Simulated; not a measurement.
# IrMg, a composed functional: a self-consistent calculation at fixed positions

Program: an electronic-structure code (development build), plane waves with its own PAW datasets. The cell is a known structure type with other elements put in, at an estimated volume. It was generated, and needn't be a real material.

## Input

Lengths are in Å, energies in eV and positions fractional. Keys for the starting density, mixing and convergence are left out.

```yaml
crystal:
  lattice:
    - [3.100687, 0.0, 0.0]
    - [0.0, 3.100687, 0.0]
    - [0.0, 0.0, 3.100687]
  atoms:
    - { symbol: Ir, position: [0.5, 0.5, 0.5] }
    - { symbol: Mg, position: [0.0, 0.0, 0.0] }
kpoints:
  mp_grid: { grid: [6, 6, 6], shift: [0.5, 0.5, 0.5] }
magnetization:
  spin_polarized: false
scf:
  occupations: { method: fermi_dirac }
  lower_state_search: "off"
hamiltonian:
  pseudopotentials: { kind: paw }
  xc: { exchange: rpbe, correlation: lyp }
basis:
  ecutwfc: 420
```

## Result

- Free energy: -13862.7719 eV per cell, -6931.3860 eV per atom (its zero depends on the PAW datasets)
- Energy extrapolated to zero smearing: -13862.7456 eV per cell
- Valence electrons: 27
- k-points at the start of the run: 10
- Spin: not polarised

Electrons near each atom are the smooth valence density's integral over a sphere (radii in Å: Ir 1.40, Mg 1.40). The spheres may overlap, only waves up to 11 Å⁻¹ are summed, and the values aren't ionic charges.

| Atom | Electrons |
|---|---|
| Ir 1 | 15.95 |
| Mg 2 | 9.54 |

Long-wave Fourier components of the smooth valence density, as the integral over the cell of the density times exp(-iG·r), in electrons:

| h k l | d, Å | Re | Im |
|---|---|---|---|
| 0 0 1 | 3.101 | -3.05 | 0.00 |
| 0 1 0 | 3.101 | -3.05 | 0.00 |
| 1 0 0 | 3.101 | -3.05 | 0.00 |
| 0 1 1 | 2.192 | 12.7 | 0.00 |
| 0 1 -1 | 2.192 | 12.7 | 0.00 |
| 1 0 1 | 2.192 | 12.7 | 0.00 |
| 1 0 -1 | 2.192 | 12.7 | 0.00 |
| 1 1 0 | 2.192 | 12.7 | 0.00 |
| 1 -1 0 | 2.192 | 12.7 | 0.00 |
| 1 1 1 | 1.790 | 0.75 | 0.00 |
| 1 1 -1 | 1.790 | 0.75 | 0.00 |
| 1 -1 1 | 1.790 | 0.75 | 0.00 |
| 1 -1 -1 | 1.790 | 0.75 | 0.00 |
| 0 0 2 | 1.550 | 7.83 | 0.00 |

This state isn't known to be the ground state.
